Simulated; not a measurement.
# GdGePd2, HSE06: a self-consistent calculation at fixed positions

Program: an electronic-structure code (development build), plane waves with its own PAW datasets. The cell is a known structure type with other elements put in, then strained and with its atoms displaced. It was generated, and needn't be a real material.

## Input

Lengths are in Å, energies in eV and positions fractional. Keys for the starting density, mixing and convergence are left out.

```yaml
crystal:
  lattice:
    - [0.01779, 3.273648, 3.374776]
    - [3.363165, 0.009013, 3.383553]
    - [3.349129, 3.268389, 0.02305]
  atoms:
    - { symbol: Gd, position: [0.52471, 0.49635, 0.524269], spin: 7.0 }
    - { symbol: Ge, position: [0.007676, 0.997063, 0.02108], spin: 0.0 }
    - { symbol: Pd, position: [0.280692, 0.21868, 0.253316], spin: 1.0 }
    - { symbol: Pd, position: [0.724224, 0.773025, 0.734617], spin: 1.0 }
kpoints:
  mp_grid: { grid: [3, 3, 3], shift: [0, 0, 0] }
magnetization:
  spin_polarized: true
scf:
  occupations: { method: fermi_dirac, width: 0.0607 }
hamiltonian:
  pseudopotentials: { kind: paw }
  xc: hse06
basis:
  ecutwfc: 420
```

## Result

The hybrid ran on the mesh above. Its free energy and density were then corrected to a 5×5×5 mesh, by adding the change that a PBE run showed between the two meshes.

- Free energy: -27584.4518 eV per cell, -6896.1129 eV per atom (its zero depends on the PAW datasets)
- Valence electrons: 68
- k-points at the start of the run: 14
- Spin: collinear
- Total spin moment of the cell: about 7.0 μB

Electrons near each atom are the smooth valence density's integral over a sphere (radii in Å: Gd 1.40, Ge 1.40, Pd 1.40). The spheres may overlap, only waves up to 11 Å⁻¹ are summed, and the values aren't ionic charges. The spin moments are the program's own, from other spheres that don't overlap.

| Atom | Electrons | Spin moment, μB |
|---|---|---|
| Gd 1 | 15.77 | 7.02 |
| Ge 2 | 12.83 | 0.02 |
| Pd 3 | 17.38 | 0.02 |
| Pd 4 | 17.41 | 0.02 |

Long-wave Fourier components of the smooth valence density, as its integral over the cell times exp(-iG·r), in electrons:

| h k l | d, Å | Re | Im |
|---|---|---|---|
| 1 1 1 | 3.860 | 0.64 | 1.85 |
| 0 1 0 | 3.846 | 3.18 | 0.03 |
| 1 0 0 | 3.833 | -6.23 | 1.47 |
| 0 0 1 | 3.825 | -3.07 | 0.40 |
| 1 1 0 | 3.368 | -3.90 | -2.09 |
| 0 1 1 | 3.347 | -3.74 | -4.27 |
| 1 0 1 | 3.267 | -3.72 | -5.76 |
| 1 2 1 | 2.385 | 34.7 | -1.89 |
| 1 0 -1 | 2.363 | 34.7 | -0.32 |
| 2 1 1 | 2.350 | 33.2 | -4.53 |
| 0 1 -1 | 2.340 | 33.8 | 2.40 |
| 1 1 2 | 2.339 | 33.2 | -4.15 |
| 1 -1 0 | 2.337 | 33.2 | -2.67 |
| 2 2 1 | 2.032 | 0.05 | 1.20 |

This state isn't known to be the ground state.
